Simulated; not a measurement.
# Sc2Ag2, r2SCAN: a self-consistent calculation at fixed positions

Program: an electronic-structure code (development build), plane waves with its own PAW datasets. The cell is strained, with displaced atoms. It was generated, and needn't be a real material.

## Input

Lengths are in Å, energies in eV and positions fractional. Keys for the starting density, mixing and convergence are left out.

```yaml
crystal:
  lattice:
    - [6.954786, -0.016523, -0.027034]
    - [-0.008262, 3.473835, 0.01122]
    - [-0.013517, 0.01122, 3.46457]
  atoms:
    - { symbol: Sc, position: [0.229629, 0.375006, 0.423311] }
    - { symbol: Sc, position: [0.730064, 0.566793, 0.597161] }
    - { symbol: Ag, position: [0.971692, 0.952874, 0.981355] }
    - { symbol: Ag, position: [0.462678, 0.979084, 0.058951] }
kpoints:
  mp_grid: { grid: [3, 5, 5], shift: [0.5, 0.5, 0.5] }
magnetization:
  spin_polarized: false
scf:
  occupations: { method: fermi_dirac, width: 0.0175 }
  lower_state_search: "off"
hamiltonian:
  pseudopotentials: { kind: paw }
  xc: r2scan
basis:
  ecutwfc: 500
```

## Result

- Free energy: -19489.2169 eV per cell, -4872.3042 eV per atom (its zero depends on the PAW datasets)
- Energy extrapolated to zero smearing: -19489.2155 eV per cell
- Valence electrons: 60
- k-points at the start of the run: 38
- Spin: not polarised

Electrons near each atom are the smooth valence density's integral over a sphere (radii in Å: Sc 1.40, Ag 1.40). The spheres may overlap, only waves up to 11 Å⁻¹ are summed, and the values aren't ionic charges.

| Atom | Electrons |
|---|---|
| Sc 1 | 9.46 |
| Sc 2 | 9.42 |
| Ag 3 | 18.21 |
| Ag 4 | 18.21 |

Long-wave Fourier components of the smooth valence density, as the integral over the cell of the density times exp(-iG·r), in electrons:

| h k l | d, Å | Re | Im |
|---|---|---|---|
| 1 0 0 | 6.955 | 0.23 | -0.97 |
| 2 0 0 | 3.477 | 11.9 | 7.67 |
| 0 1 0 | 3.474 | 15.8 | 3.79 |
| 0 0 1 | 3.464 | 14.8 | -2.65 |
| 1 -1 0 | 3.114 | 7.21 | -3.29 |
| 1 0 -1 | 3.111 | 8.81 | -5.36 |
| 1 1 0 | 3.102 | -7.49 | -0.91 |
| 1 0 1 | 3.091 | -7.06 | 5.13 |
| 2 0 -1 | 2.464 | 25.8 | 13.2 |
| 2 -1 0 | 2.463 | 29.1 | 4.78 |
| 0 1 1 | 2.461 | 24.2 | 2.24 |
| 2 1 0 | 2.452 | 24.8 | 16.0 |
| 0 1 -1 | 2.445 | 29.6 | 9.46 |
| 2 0 1 | 2.445 | 28.5 | 7.52 |

This state isn't known to be the ground state.
